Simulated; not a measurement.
# F6KV3, LDA +U: a self-consistent calculation at fixed positions

Program: an electronic-structure code (development build), plane waves with its own PAW datasets. The cell is a known structure type with other elements put in, then strained and with its atoms displaced. It was generated, and needn't be a real material.

## Input

Lengths are in Å, energies in eV and positions fractional. Keys for the starting density, mixing and convergence are left out.

```yaml
crystal:
  lattice:
    - [-0.024827, 4.037026, 4.002538]
    - [4.104502, -0.092197, 4.069908]
    - [3.952512, 3.952406, 0.059793]
  atoms:
    - { symbol: F, position: [0.769138, 0.204419, 0.239019], spin: 0.0 }
    - { symbol: F, position: [0.212512, 0.788042, 0.231904], spin: 0.0 }
    - { symbol: F, position: [0.233634, 0.776074, 0.781203], spin: 0.0 }
    - { symbol: F, position: [0.773308, 0.215139, 0.788815], spin: 0.0 }
    - { symbol: F, position: [0.206606, 0.233182, 0.776563], spin: 0.0 }
    - { symbol: F, position: [0.762059, 0.806243, 0.205419], spin: 0.0 }
    - { symbol: K, position: [0.486904, 0.488802, 0.500328], spin: 0.0 }
    - { symbol: V, position: [0.98414, 0.008998, 0.005101], spin: 2.0 }
    - { symbol: V, position: [0.252705, 0.249354, 0.235974], spin: -2.0 }
    - { symbol: V, position: [0.738549, 0.759616, 0.73799], spin: -2.0 }
kpoints:
  mp_grid: { grid: [4, 4, 4], shift: [0.5, 0.0, 0.5] }
magnetization:
  spin_polarized: true
scf:
  occupations: { method: fermi_dirac }
hamiltonian:
  pseudopotentials: { kind: paw }
  xc: lda
  hubbard:
    projectors: all-electron-ortho-atomic
    sites: [{ species: V, l: d, u_eff: 5.84 }]
    double_counting: amf
basis:
  ecutwfc: 420
```

## Result

- Free energy: -14847.8063 eV per cell, -1484.7806 eV per atom (its zero depends on the PAW datasets)
- Energy extrapolated to zero smearing: -14847.8051 eV per cell
- Valence electrons: 90
- k-points at the start of the run: 32
- Spin: collinear
- Total spin moment of the cell: about 0.0 μB

Electrons near each atom are the smooth valence density's integral over a sphere (radii in Å: F 0.96, K 1.40, V 1.40). The spheres may overlap, only waves up to 11 Å⁻¹ are summed, and the values aren't ionic charges. The spin moments are the program's own, from other spheres that don't overlap.

| Atom | Electrons | Spin moment, μB |
|---|---|---|
| F 1 | 6.81 | -0.01 |
| F 2 | 6.76 | 0.00 |
| F 3 | 6.74 | 0.00 |
| F 4 | 6.80 | 0.00 |
| F 5 | 6.79 | 0.00 |
| F 6 | 6.81 | 0.01 |
| K 7 | 8.29 | 0.00 |
| V 8 | 15.48 | 0.00 |
| V 9 | 11.64 | 0.00 |
| V 10 | 11.65 | 0.00 |

Long-wave Fourier components of the smooth valence density, as its integral over the cell times exp(-iG·r), in electrons:

| h k l | d, Å | Re | Im |
|---|---|---|---|
| 0 1 0 | 4.772 | 12.9 | -1.30 |
| 1 0 0 | 4.666 | 8.57 | 0.73 |
| 1 1 1 | 4.630 | 10.9 | -0.92 |
| 0 0 1 | 4.538 | 10.4 | -0.38 |
| 1 0 1 | 4.038 | 9.35 | 0.23 |
| 0 1 1 | 4.037 | 9.25 | -3.22 |
| 1 1 0 | 4.005 | 9.37 | 2.75 |
| 1 -1 0 | 2.919 | 20.1 | 4.81 |
| 1 2 1 | 2.889 | 20.8 | 1.58 |
| 0 1 -1 | 2.845 | 20.5 | 0.84 |
| 2 1 1 | 2.842 | 19.5 | 2.13 |
| 1 0 -1 | 2.799 | 19.2 | 0.73 |
| 1 1 2 | 2.794 | 19.3 | 5.77 |
| 0 2 1 | 2.484 | 1.44 | -2.56 |

This state isn't known to be the ground state.
